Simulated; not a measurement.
# BaSnAg2Se4, HSE06: a self-consistent calculation at fixed positions

Program: an electronic-structure code (development build), plane waves with its own PAW datasets. The cell is strained, with displaced atoms. It was generated, and needn't be a real material.

## Input

Lengths are in Å, energies in eV and positions fractional. Keys for the starting density, mixing and convergence are left out.

```yaml
crystal:
  lattice:
    - [-3.562558, 3.722664, 4.358066]
    - [3.688121, -3.825586, 4.5578]
    - [3.620769, 3.880816, -4.450642]
  atoms:
    - { symbol: Ba, position: [0.00426, 0.006492, 0.006968] }
    - { symbol: Sn, position: [0.443971, 0.477028, 0.955042] }
    - { symbol: Ag, position: [0.716023, 0.244114, 0.557397] }
    - { symbol: Ag, position: [0.301542, 0.782778, 0.485562] }
    - { symbol: Se, position: [0.550285, 0.538957, 0.390387] }
    - { symbol: Se, position: [0.137778, 0.10314, 0.604206] }
    - { symbol: Se, position: [0.455431, 0.868617, 0.99189] }
    - { symbol: Se, position: [0.856183, 0.471181, 0.013308] }
kpoints:
  mp_grid: { grid: [2, 2, 2], shift: [0, 0, 0] }
magnetization:
  spin_polarized: false
scf:
  occupations: { method: fermi_dirac }
hamiltonian:
  pseudopotentials: { kind: paw }
  xc: hse06
basis:
  ecutwfc: 420
```

## Result

The hybrid ran on the mesh above. Its free energy and density were then corrected to a 3×3×4 mesh, by adding the change that a PBE run showed between the two meshes.

- Free energy: -49058.4469 eV per cell, -6132.3059 eV per atom (its zero depends on the PAW datasets)
- Valence electrons: 126
- k-points at the start of the run: 8
- Spin: not polarised

Electrons near each atom are the smooth valence density's integral over a sphere (radii in Å: Ba 1.40, Sn 1.40, Ag 1.40, Se 1.40). The spheres may overlap, only waves up to 11 Å⁻¹ are summed, and the values aren't ionic charges.

| Atom | Electrons |
|---|---|
| Ba 1 | 7.27 |
| Sn 2 | 12.24 |
| Ag 3 | 17.94 |
| Ag 4 | 17.98 |
| Se 5 | 15.00 |
| Se 6 | 15.11 |
| Se 7 | 14.95 |
| Se 8 | 15.05 |

Long-wave Fourier components of the smooth valence density, as its integral over the cell times exp(-iG·r), in electrons:

| h k l | d, Å | Re | Im |
|---|---|---|---|
| 0 1 -1 | 5.853 | -25.4 | -4.32 |
| 0 1 0 | 5.732 | -7.30 | 0.52 |
| 1 0 0 | 5.716 | -22.1 | -2.81 |
| 1 0 -1 | 5.571 | -1.09 | 0.18 |
| 0 0 1 | 5.309 | -8.34 | 6.34 |
| 1 -1 0 | 5.226 | -9.84 | -4.55 |
| 1 1 -1 | 4.456 | -34.1 | 1.03 |
| 1 -1 1 | 3.801 | 3.02 | 1.99 |
| 1 -1 -1 | 3.653 | 1.61 | 5.22 |
| 0 2 -1 | 3.455 | 34.2 | 34.2 |
| 1 1 0 | 3.420 | 37.1 | -38.7 |
| 1 1 -2 | 3.406 | 28.4 | -32.7 |
| 2 0 -1 | 3.330 | 29.6 | 42.2 |
| 0 1 -2 | 3.180 | 17.4 | 28.2 |

This state isn't known to be the ground state.
